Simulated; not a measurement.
# O6Ba2MoMn, r2SCAN: a self-consistent calculation at fixed positions

Program: an electronic-structure code (development build), plane waves with its own PAW datasets. The cell is strained, with displaced atoms. It was generated, and needn't be a real material.

## Input

Lengths are in Å, energies in eV and positions fractional. Keys for the starting density, mixing and convergence are left out.

```yaml
crystal:
  lattice:
    - [-0.065236, 4.3185, 4.078471]
    - [4.30394, -0.197587, 4.210822]
    - [4.042229, 4.18914, 0.064124]
  atoms:
    - { symbol: O, position: [0.739816, 0.265467, 0.253843] }
    - { symbol: O, position: [0.257377, 0.737957, 0.261639] }
    - { symbol: O, position: [0.275406, 0.73531, 0.733222] }
    - { symbol: O, position: [0.744635, 0.262194, 0.739377] }
    - { symbol: O, position: [0.25531, 0.249521, 0.748102] }
    - { symbol: O, position: [0.754767, 0.72221, 0.262827] }
    - { symbol: Ba, position: [0.251686, 0.257685, 0.235658] }
    - { symbol: Ba, position: [0.743415, 0.729948, 0.774803] }
    - { symbol: Mo, position: [0.502393, 0.505912, 0.500836] }
    - { symbol: Mn, position: [0.005398, 0.012757, 0.979229] }
kpoints:
  mp_grid: { grid: [4, 4, 4], shift: [0.0, 0.0, 0.5] }
magnetization:
  spin_polarized: false
scf:
  occupations: { method: cold, width: 0.0225 }
  lower_state_search: "off"
hamiltonian:
  pseudopotentials: { kind: paw }
  xc: r2scan
basis:
  ecutwfc: 500
```

## Result

- Free energy: -24218.8597 eV per cell, -2421.8860 eV per atom (its zero depends on the PAW datasets)
- Energy extrapolated to zero smearing: -24218.8594 eV per cell
- Valence electrons: 85
- k-points at the start of the run: 32
- Spin: not polarised

Electrons near each atom are the smooth valence density's integral over a sphere (radii in Å: O 0.95, Ba 1.40, Mo 1.40, Mn 1.40). The spheres may overlap, only waves up to 11 Å⁻¹ are summed, and the values aren't ionic charges.

| Atom | Electrons |
|---|---|
| O 1 | 5.63 |
| O 2 | 5.61 |
| O 3 | 5.67 |
| O 4 | 5.63 |
| O 5 | 5.65 |
| O 6 | 5.68 |
| Ba 7 | 7.33 |
| Ba 8 | 7.34 |
| Mo 9 | 12.92 |
| Mn 10 | 14.18 |

Long-wave Fourier components of the smooth valence density, as its integral over the cell times exp(-iG·r), in electrons:

| h k l | d, Å | Re | Im |
|---|---|---|---|
| 0 1 0 | 5.098 | -2.00 | -0.80 |
| 1 0 0 | 4.884 | 0.06 | -0.20 |
| 1 1 1 | 4.801 | 0.66 | 0.73 |
| 0 0 1 | 4.697 | 1.56 | 1.60 |
| 1 0 1 | 4.343 | 21.4 | 0.50 |
| 0 1 1 | 4.193 | 21.5 | 0.27 |
| 1 1 0 | 4.109 | 21.4 | -3.66 |
| 1 -1 0 | 3.138 | 16.5 | -0.14 |
| 1 2 1 | 3.005 | 15.7 | -1.97 |
| 0 1 -1 | 3.005 | 15.3 | -3.47 |
| 2 1 1 | 2.965 | 15.2 | -0.77 |
| 1 1 2 | 2.908 | 14.7 | 0.70 |
| 1 0 -1 | 2.869 | 14.6 | -0.72 |
| 1 -1 1 | 2.676 | 3.14 | 1.69 |

This state isn't known to be the ground state.
